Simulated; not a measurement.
# Gd3NPb, PBE: a self-consistent calculation at fixed positions

Program: an electronic-structure code (development build), plane waves with its own PAW datasets. The cell is a known structure type with other elements put in, then strained and with its atoms displaced. It was generated, and needn't be a real material.

## Input

Lengths are in Å, energies in eV and positions fractional. Keys for the starting density, mixing and convergence are left out.

```yaml
crystal:
  lattice:
    - [5.189606, -0.062296, 0.029927]
    - [-0.062296, 5.021451, -0.092]
    - [0.029927, -0.092, 4.922057]
  atoms:
    - { symbol: Gd, position: [0.508326, 0.492984, 0.040039] }
    - { symbol: Gd, position: [0.981766, 0.493241, 0.494973] }
    - { symbol: Gd, position: [0.493199, 0.006531, 0.485114] }
    - { symbol: "N", position: [0.499405, 0.522792, 0.469085] }
    - { symbol: Pb, position: [0.989447, 0.994809, 0.98879] }
kpoints:
  mp_grid: { grid: [4, 4, 4], shift: [0.0, 0.0, 0.0] }
magnetization:
  spin_polarized: true
scf:
  occupations: { method: fermi_dirac }
hamiltonian:
  pseudopotentials: { kind: paw }
  xc: pbe
basis:
  ecutwfc: 420
```

## Result

- Free energy: -40291.2163 eV per cell, -8058.2433 eV per atom (its zero depends on the PAW datasets)
- Energy extrapolated to zero smearing: -40291.0997 eV per cell
- Valence electrons: 73
- k-points at the start of the run: 36
- Spin: collinear
- Total spin moment of the cell: about 21.5 μB

Electrons near each atom are the smooth valence density's integral over a sphere (radii in Å: Gd 1.40, N 1.02, Pb 1.40). The spheres may overlap, only waves up to 11 Å⁻¹ are summed, and the values aren't ionic charges. The spin moments are the program's own, from other spheres that don't overlap.

| Atom | Electrons | Spin moment, μB |
|---|---|---|
| Gd 1 | 15.91 | 6.67 |
| Gd 2 | 15.72 | 6.84 |
| Gd 3 | 15.75 | 6.82 |
| N 4 | 4.82 | -0.09 |
| Pb 5 | 12.10 | -0.09 |

Long-wave Fourier components of the smooth valence density, as its integral over the cell times exp(-iG·r), in electrons:

| h k l | d, Å | Re | Im |
|---|---|---|---|
| 1 0 0 | 5.188 | -7.92 | 2.54 |
| 0 1 0 | 5.018 | -7.71 | -0.83 |
| 0 0 1 | 4.919 | -8.02 | -5.44 |
| 1 -1 0 | 3.651 | 0.93 | -2.16 |
| 1 0 1 | 3.590 | 1.31 | 5.47 |
| 0 1 -1 | 3.579 | 1.29 | -3.41 |
| 1 1 0 | 3.564 | 1.01 | -1.67 |
| 1 0 -1 | 3.550 | 1.07 | -4.74 |
| 0 1 1 | 3.450 | 0.99 | 3.74 |
| 1 -1 1 | 2.982 | 34.3 | -1.04 |
| 1 1 -1 | 2.912 | 34.0 | 4.12 |
| 1 -1 -1 | 2.884 | 33.8 | 1.77 |
| 1 1 1 | 2.861 | 33.0 | 1.26 |
| 2 0 0 | 2.594 | 36.3 | 2.73 |

This state isn't known to be the ground state.
